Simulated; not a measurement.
# SmNi5, PBE: a self-consistent calculation at fixed positions

Program: an electronic-structure code (development build), plane waves with its own PAW datasets. The cell is strained, with displaced atoms. It was generated, and needn't be a real material.

## Input

Lengths are in Å, energies in eV and positions fractional. Keys for the starting density, mixing and convergence are left out.

```yaml
crystal:
  lattice:
    - [2.34685, 4.032599, 0.083956]
    - [-2.49142, 4.116067, 0.013993]
    - [0.056527, 0.045691, 3.984179]
  atoms:
    - { symbol: Sm, position: [0.99387, 0.981595, 0.93503] }
    - { symbol: Ni, position: [0.38626, 0.329395, 0.03532] }
    - { symbol: Ni, position: [0.649151, 0.692528, 0.98993] }
    - { symbol: Ni, position: [0.490222, 0.494028, 0.503703] }
    - { symbol: Ni, position: [0.488403, 0.04588, 0.443232] }
    - { symbol: Ni, position: [0.031813, 0.416626, 0.571282] }
kpoints:
  mp_grid: { grid: [5, 4, 5], shift: [0.5, 0.5, 0.0] }
magnetization:
  spin_polarized: false
scf:
  occupations: { method: fermi_dirac }
  lower_state_search: "off"
hamiltonian:
  pseudopotentials: { kind: paw }
  xc: pbe
basis:
  ecutwfc: 420
```

## Result

- Free energy: -37438.2300 eV per cell, -6239.7050 eV per atom (its zero depends on the PAW datasets)
- Energy extrapolated to zero smearing: -37437.7744 eV per cell
- Valence electrons: 106
- k-points at the start of the run: 50
- Spin: not polarised

Electrons near each atom are the smooth valence density's integral over a sphere (radii in Å: Sm 1.40, Ni 1.38). The spheres may overlap, only waves up to 11 Å⁻¹ are summed, and the values aren't ionic charges.

| Atom | Electrons |
|---|---|
| Sm 1 | 13.96 |
| Ni 2 | 18.38 |
| Ni 3 | 17.93 |
| Ni 4 | 18.17 |
| Ni 5 | 18.46 |
| Ni 6 | 18.13 |

Long-wave Fourier components of the smooth valence density, as its integral over the cell times exp(-iG·r), in electrons:

| h k l | d, Å | Re | Im |
|---|---|---|---|
| 0 1 0 | 4.223 | -15.6 | -10.5 |
| 1 0 0 | 4.094 | -25.2 | -2.35 |
| 1 1 0 | 4.072 | -14.9 | 3.73 |
| 0 0 1 | 3.982 | -3.07 | 3.62 |
| 0 1 -1 | 2.916 | 10.7 | 17.5 |
| 1 0 1 | 2.909 | 2.02 | 21.8 |
| 1 1 1 | 2.882 | 13.7 | 5.37 |
| 0 1 1 | 2.879 | 6.24 | 6.59 |
| 1 1 -1 | 2.813 | 1.81 | -0.23 |
| 1 0 -1 | 2.803 | 5.59 | -8.24 |
| 1 -1 0 | 2.417 | 21.2 | 2.50 |
| 1 2 0 | 2.404 | 15.2 | 9.01 |
| 2 1 0 | 2.332 | 15.7 | -10.1 |
| 0 2 0 | 2.112 | 16.6 | 7.51 |

This state isn't known to be the ground state.
